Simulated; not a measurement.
# Eu2WNiO6, PBE: a self-consistent calculation at fixed positions

Program: an electronic-structure code (development build), plane waves with its own PAW datasets. The cell is a known structure type with other elements put in, at an estimated volume. It was generated, and needn't be a real material.

## Input

Lengths are in Å, energies in eV and positions fractional. Keys for the starting density, mixing and convergence are left out.

```yaml
crystal:
  lattice:
    - [0.0, 4.006989, 4.006989]
    - [4.006989, 0.0, 4.006989]
    - [4.006989, 4.006989, 0.0]
  atoms:
    - { symbol: Eu, position: [0.25, 0.25, 0.25] }
    - { symbol: Eu, position: [0.75, 0.75, 0.75] }
    - { symbol: W, position: [0.0, 0.0, 0.0] }
    - { symbol: Ni, position: [0.5, 0.5, 0.5] }
    - { symbol: O, position: [0.753, 0.247, 0.247] }
    - { symbol: O, position: [0.247, 0.753, 0.247] }
    - { symbol: O, position: [0.247, 0.753, 0.753] }
    - { symbol: O, position: [0.753, 0.247, 0.753] }
    - { symbol: O, position: [0.247, 0.247, 0.753] }
    - { symbol: O, position: [0.753, 0.753, 0.247] }
kpoints:
  mp_grid: { grid: [4, 4, 4], shift: [0.0, 0.0, 0.0] }
magnetization:
  spin_polarized: false
scf:
  occupations: { method: fermi_dirac }
  lower_state_search: "off"
hamiltonian:
  pseudopotentials: { kind: paw }
  xc: pbe
basis:
  ecutwfc: 420
```

## Result

- Free energy: -37155.6672 eV per cell, -3715.5667 eV per atom (its zero depends on the PAW datasets)
- Energy extrapolated to zero smearing: -37154.8184 eV per cell
- Valence electrons: 102
- k-points at the start of the run: 8
- Spin: not polarised

Electrons near each atom are the smooth valence density's integral over a sphere (radii in Å: Eu 1.40, W 1.40, Ni 1.38, O 0.95). The spheres may overlap, only waves up to 11 Å⁻¹ are summed, and the values aren't ionic charges.

| Atom | Electrons |
|---|---|
| Eu 1 | 14.59 |
| Eu 2 | 14.59 |
| W 3 | 13.09 |
| Ni 4 | 17.95 |
| O 5 | 5.69 |
| O 6 | 5.69 |
| O 7 | 5.69 |
| O 8 | 5.69 |
| O 9 | 5.69 |
| O 10 | 5.69 |

Long-wave Fourier components of the smooth valence density, as its integral over the cell times exp(-iG·r), in electrons:

| h k l | d, Å | Re | Im |
|---|---|---|---|
| 0 0 1 | 4.627 | -4.96 | 0.00 |
| 0 1 0 | 4.627 | -4.96 | 0.00 |
| 1 0 0 | 4.627 | -4.96 | 0.00 |
| 1 1 1 | 4.627 | -4.96 | 0.00 |
| 0 1 1 | 4.007 | 10.9 | 0.00 |
| 1 0 1 | 4.007 | 10.9 | 0.00 |
| 1 1 0 | 4.007 | 10.9 | 0.00 |
| 0 1 -1 | 2.833 | 29.6 | 0.00 |
| 1 0 -1 | 2.833 | 29.6 | 0.00 |
| 1 1 2 | 2.833 | 29.6 | 0.00 |
| 1 2 1 | 2.833 | 29.6 | 0.00 |
| 1 -1 0 | 2.833 | 29.6 | 0.00 |
| 2 1 1 | 2.833 | 29.6 | 0.00 |
| 0 1 2 | 2.416 | -6.79 | 0.00 |

This state isn't known to be the ground state.
